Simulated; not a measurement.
# Ag3Ca3As3, PBE: a self-consistent calculation at fixed positions

Program: an electronic-structure code (development build), plane waves with its own PAW datasets. The cell matches entry 7209305 of the Crystallography Open Database, at 1.048 times its volume per atom.

## Input

Lengths are in Å, energies in eV and positions fractional. Keys for the starting density, mixing and convergence are left out.

```yaml
crystal:
  lattice:
    - [7.317922, 0.0, 0.0]
    - [-3.658961, 6.337509, 0.0]
    - [0.0, 0.0, 4.337524]
  atoms:
    - { symbol: Ag, position: [0.2492, 0.0, 0.0] }
    - { symbol: Ag, position: [0.7508, 0.7508, 0.0] }
    - { symbol: Ag, position: [0.0, 0.2492, 0.0] }
    - { symbol: Ca, position: [0.5854, 0.0, 0.5] }
    - { symbol: Ca, position: [0.4146, 0.4146, 0.5] }
    - { symbol: Ca, position: [0.0, 0.5854, 0.5] }
    - { symbol: As, position: [0.3333, 0.6667, 0.0] }
    - { symbol: As, position: [0.6667, 0.3333, 0.0] }
    - { symbol: As, position: [0.0, 0.0, 0.5] }
kpoints:
  mp_grid: { grid: [3, 3, 4], shift: [0.0, 0.0, 0.5] }
magnetization:
  spin_polarized: false
scf:
  occupations: { method: fermi_dirac }
  lower_state_search: "off"
hamiltonian:
  pseudopotentials: { kind: paw }
  xc: pbe
basis:
  ecutwfc: 420
```

## Result

- Free energy: -42797.8112 eV per cell, -4755.3124 eV per atom (its zero depends on the PAW datasets)
- Energy extrapolated to zero smearing: -42797.8101 eV per cell
- Valence electrons: 132
- k-points at the start of the run: 8
- Spin: not polarised

Electrons near each atom are the smooth valence density's integral over a sphere (radii in Å: Ag 1.40, Ca 1.40, As 1.40). The spheres may overlap, only waves up to 11 Å⁻¹ are summed, and the values aren't ionic charges.

| Atom | Electrons |
|---|---|
| Ag 1 | 18.02 |
| Ag 2 | 18.02 |
| Ag 3 | 18.02 |
| Ca 4 | 8.44 |
| Ca 5 | 8.44 |
| Ca 6 | 8.44 |
| As 7 | 14.09 |
| As 8 | 14.09 |
| As 9 | 14.03 |

Long-wave Fourier components of the smooth valence density, as its integral over the cell times exp(-iG·r), in electrons:

| h k l | d, Å | Re | Im |
|---|---|---|---|
| 1 0 0 | 6.338 | 11.3 | 0.00 |
| 0 1 0 | 6.338 | 11.3 | 0.00 |
| 1 -1 0 | 6.338 | 11.2 | 0.00 |
| 0 0 1 | 4.338 | 37.0 | 0.00 |
| 1 1 0 | 3.659 | 11.9 | -16.1 |
| 2 -1 0 | 3.659 | 11.9 | 16.1 |
| 1 -2 0 | 3.659 | 11.9 | -16.1 |
| 1 0 1 | 3.579 | -3.58 | 0.00 |
| 1 0 -1 | 3.579 | -3.58 | 0.00 |
| 0 1 1 | 3.579 | -3.58 | 0.00 |
| 0 1 -1 | 3.579 | -3.58 | 0.00 |
| 1 -1 1 | 3.579 | -3.59 | 0.00 |
| 1 -1 -1 | 3.579 | -3.59 | 0.00 |
| 2 0 0 | 3.169 | -1.81 | 0.00 |

This state isn't known to be the ground state.
